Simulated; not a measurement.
# AuIn2, PBE: a self-consistent calculation at fixed positions

Program: an electronic-structure code (development build), plane waves with its own PAW datasets. The cell matches entry 9009001 of the Crystallography Open Database, at 1.043 times its volume per atom.

## Input

Lengths are in Å, energies in eV and positions fractional. Keys for the starting density, mixing and convergence are left out.

```yaml
crystal:
  lattice:
    - [0.0, 3.29680764, 3.29680764]
    - [3.29680764, 0.0, 3.29680764]
    - [3.29680764, 3.29680764, 0.0]
  atoms:
    - { symbol: Au, position: [0.0, 0.0, 0.0] }
    - { symbol: In, position: [0.25, 0.25, 0.25] }
    - { symbol: In, position: [0.75, 0.75, 0.75] }
kpoints:
  mp_grid: { grid: [5, 5, 5], shift: [0.0, 0.0, 0.0] }
magnetization:
  spin_polarized: false
scf:
  occupations: { method: fermi_dirac }
hamiltonian:
  pseudopotentials: { kind: paw }
  xc: pbe
basis:
  ecutwfc: 420
```

## Result

- Free energy: -24345.7418 eV per cell, -8115.2473 eV per atom (its zero depends on the PAW datasets)
- Energy extrapolated to zero smearing: -24345.7208 eV per cell
- Valence electrons: 45
- k-points at the start of the run: 10
- Spin: not polarised

Electrons near each atom are the smooth valence density's integral over a sphere (radii in Å: Au 1.40, In 1.40). The spheres may overlap, only waves up to 11 Å⁻¹ are summed, and the values aren't ionic charges.

| Atom | Electrons |
|---|---|
| Au 1 | 17.94 |
| In 2 | 11.45 |
| In 3 | 11.45 |

Long-wave Fourier components of the smooth valence density, as its integral over the cell times exp(-iG·r), in electrons:

| h k l | d, Å | Re | Im |
|---|---|---|---|
| 0 0 1 | 3.807 | 13.9 | 0.00 |
| 0 1 0 | 3.807 | 13.9 | 0.00 |
| 1 0 0 | 3.807 | 13.9 | 0.00 |
| 1 1 1 | 3.807 | 13.9 | 0.00 |
| 0 1 1 | 3.297 | -3.65 | 0.00 |
| 1 0 1 | 3.297 | -3.65 | 0.00 |
| 1 1 0 | 3.297 | -3.65 | 0.00 |
| 0 1 -1 | 2.331 | 20.4 | 0.00 |
| 1 0 -1 | 2.331 | 20.4 | 0.00 |
| 1 1 2 | 2.331 | 20.4 | 0.00 |
| 1 2 1 | 2.331 | 20.4 | 0.00 |
| 1 -1 0 | 2.331 | 20.4 | 0.00 |
| 2 1 1 | 2.331 | 20.4 | 0.00 |
| 0 1 2 | 1.988 | 6.89 | 0.00 |

This state isn't known to be the ground state.
